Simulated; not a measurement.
# Al6Zr2, HSE06: a self-consistent calculation at fixed positions

Program: an electronic-structure code (development build), plane waves with its own PAW datasets. The cell is strained, with displaced atoms. It was generated, and needn't be a real material.

## Input

Lengths are in Å, energies in eV and positions fractional. Keys for the starting density, mixing and convergence are left out.

```yaml
crystal:
  lattice:
    - [0.002939, 4.042204, -0.0059]
    - [4.039296, 0.002939, -0.008405]
    - [2.039278, 2.035321, -8.701597]
  atoms:
    - { symbol: Al, position: [0.496925, 0.997833, 0.998854] }
    - { symbol: Al, position: [0.005092, 0.490011, 0.992969] }
    - { symbol: Al, position: [0.742355, 0.265448, 0.500599] }
    - { symbol: Al, position: [0.237395, 0.754151, 0.502319] }
    - { symbol: Al, position: [0.370396, 0.369754, 0.250141] }
    - { symbol: Al, position: [0.619109, 0.620635, 0.742249] }
    - { symbol: Zr, position: [0.118966, 0.124088, 0.766316] }
    - { symbol: Zr, position: [0.871385, 0.878819, 0.233432] }
kpoints:
  mp_grid: { grid: [3, 3, 1], shift: [0, 0, 0] }
magnetization:
  spin_polarized: false
scf:
  occupations: { method: fermi_dirac }
hamiltonian:
  pseudopotentials: { kind: paw }
  xc: hse06
basis:
  ecutwfc: 420
```

## Result

The hybrid ran on the mesh above. Its free energy and density were then corrected to a 5×5×2 mesh, by adding the change that a PBE run showed between the two meshes.

- Free energy: -11603.5911 eV per cell, -1450.4489 eV per atom (its zero depends on the PAW datasets)
- Valence electrons: 42
- k-points at the start of the run: 5
- Spin: not polarised

Electrons near each atom are the smooth valence density's integral over a sphere (radii in Å: Al 1.40, Zr 1.40). The spheres may overlap, only waves up to 11 Å⁻¹ are summed, and the values aren't ionic charges.

| Atom | Electrons |
|---|---|
| Al 1 | 2.24 |
| Al 2 | 2.24 |
| Al 3 | 2.08 |
| Al 4 | 2.08 |
| Al 5 | 2.16 |
| Al 6 | 2.19 |
| Zr 7 | 10.16 |
| Zr 8 | 10.12 |

Long-wave Fourier components of the smooth valence density, as its integral over the cell times exp(-iG·r), in electrons:

| h k l | d, Å | Re | Im |
|---|---|---|---|
| 0 0 1 | 8.694 | 2.13 | 0.17 |
| 0 0 2 | 4.347 | -13.5 | -0.06 |
| 1 0 1 | 3.940 | 10.4 | 0.27 |
| 0 1 1 | 3.938 | 10.4 | -0.30 |
| 1 0 0 | 3.935 | 9.40 | 0.21 |
| 0 1 0 | 3.931 | 9.38 | -0.23 |
| 0 1 2 | 3.320 | -6.29 | 0.05 |
| 1 0 2 | 3.320 | -6.16 | -0.11 |
| 1 0 -1 | 3.311 | -7.19 | -0.31 |
| 0 1 -1 | 3.308 | -6.99 | 0.06 |
| 0 0 3 | 2.898 | -3.40 | 0.10 |
| 1 1 1 | 2.859 | 10.2 | 0.27 |
| 1 -1 0 | 2.855 | 10.2 | 0.37 |
| 1 1 2 | 2.720 | 1.83 | -0.02 |

This state isn't known to be the ground state.
